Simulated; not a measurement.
# Ca2Sn4O10, BLYP: a self-consistent calculation at fixed positions

Program: an electronic-structure code (development build), plane waves with its own PAW datasets. The cell is a known structure type with other elements put in, at an estimated volume. It was generated, and needn't be a real material.

## Input

Lengths are in Å, energies in eV and positions fractional. Keys for the starting density, mixing and convergence are left out.

```yaml
crystal:
  lattice:
    - [-7.10072, 0.0, 0.0]
    - [-1.354205, -4.553555, 3.163407]
    - [-1.354205, 4.553555, 3.163407]
  atoms:
    - { symbol: Ca, position: [0.75, 0.82941, 0.67059] }
    - { symbol: Ca, position: [0.25, 0.17059, 0.32941] }
    - { symbol: Sn, position: [0.5, 0.5, 0.0] }
    - { symbol: Sn, position: [0.0, 0.5, 0.0] }
    - { symbol: Sn, position: [0.25, 0.81343, 0.68657] }
    - { symbol: Sn, position: [0.75, 0.18657, 0.31343] }
    - { symbol: O, position: [0.25, 0.441, 0.059] }
    - { symbol: O, position: [0.75, 0.559, 0.941] }
    - { symbol: O, position: [0.0858, 0.1299, 0.7655] }
    - { symbol: O, position: [0.4142, 0.7345, 0.3701] }
    - { symbol: O, position: [0.9142, 0.8701, 0.2345] }
    - { symbol: O, position: [0.5858, 0.2655, 0.6299] }
    - { symbol: O, position: [0.6042, 0.2031, 0.1031] }
    - { symbol: O, position: [0.8958, 0.3969, 0.2969] }
    - { symbol: O, position: [0.3958, 0.7969, 0.8969] }
    - { symbol: O, position: [0.1042, 0.6031, 0.7031] }
kpoints:
  mp_grid: { grid: [3, 4, 4], shift: [0.0, 0.0, 0.0] }
magnetization:
  spin_polarized: false
scf:
  occupations: { method: fermi_dirac }
  lower_state_search: "off"
hamiltonian:
  pseudopotentials: { kind: paw }
  xc: blyp
basis:
  ecutwfc: 420
```

## Result

- Free energy: -33498.7188 eV per cell, -2093.6699 eV per atom (its zero depends on the PAW datasets)
- Energy extrapolated to zero smearing: -33498.7188 eV per cell
- Valence electrons: 136
- k-points at the start of the run: 17
- Spin: not polarised

Electrons near each atom are the smooth valence density's integral over a sphere (radii in Å: Ca 1.40, Sn 1.40, O 0.95). The spheres may overlap, only waves up to 11 Å⁻¹ are summed, and the values aren't ionic charges.

| Atom | Electrons |
|---|---|
| Ca 1 | 8.38 |
| Ca 2 | 8.38 |
| Sn 3 | 13.55 |
| Sn 4 | 13.55 |
| Sn 5 | 14.50 |
| Sn 6 | 14.50 |
| O 7 | 5.95 |
| O 8 | 5.95 |
| O 9 | 5.91 |
| O 10 | 5.91 |
| O 11 | 5.91 |
| O 12 | 5.91 |
| O 13 | 5.95 |
| O 14 | 5.95 |
| O 15 | 5.95 |
| O 16 | 5.95 |

Long-wave Fourier components of the smooth valence density, as its integral over the cell times exp(-iG·r), in electrons:

| h k l | d, Å | Re | Im |
|---|---|---|---|
| 0 0 1 | 5.196 | 15.7 | 0.00 |
| 0 1 0 | 5.196 | -15.7 | 0.00 |
| 1 0 1 | 4.912 | 12.5 | 0.00 |
| 1 1 0 | 4.912 | 12.5 | 0.00 |
| 0 1 -1 | 4.554 | -3.24 | 0.00 |
| 1 1 -1 | 3.735 | -10.1 | 0.00 |
| 1 -1 1 | 3.735 | 10.1 | 0.00 |
| 1 0 -1 | 3.545 | -14.9 | 0.00 |
| 1 -1 0 | 3.545 | -14.9 | 0.00 |
| 2 0 1 | 3.283 | 37.2 | 0.00 |
| 2 1 0 | 3.283 | -37.2 | 0.00 |
| 2 0 0 | 3.264 | -7.70 | 0.00 |
| 0 1 1 | 3.163 | -46.3 | 0.00 |
| 2 1 1 | 2.916 | 18.7 | 0.00 |

This state isn't known to be the ground state.
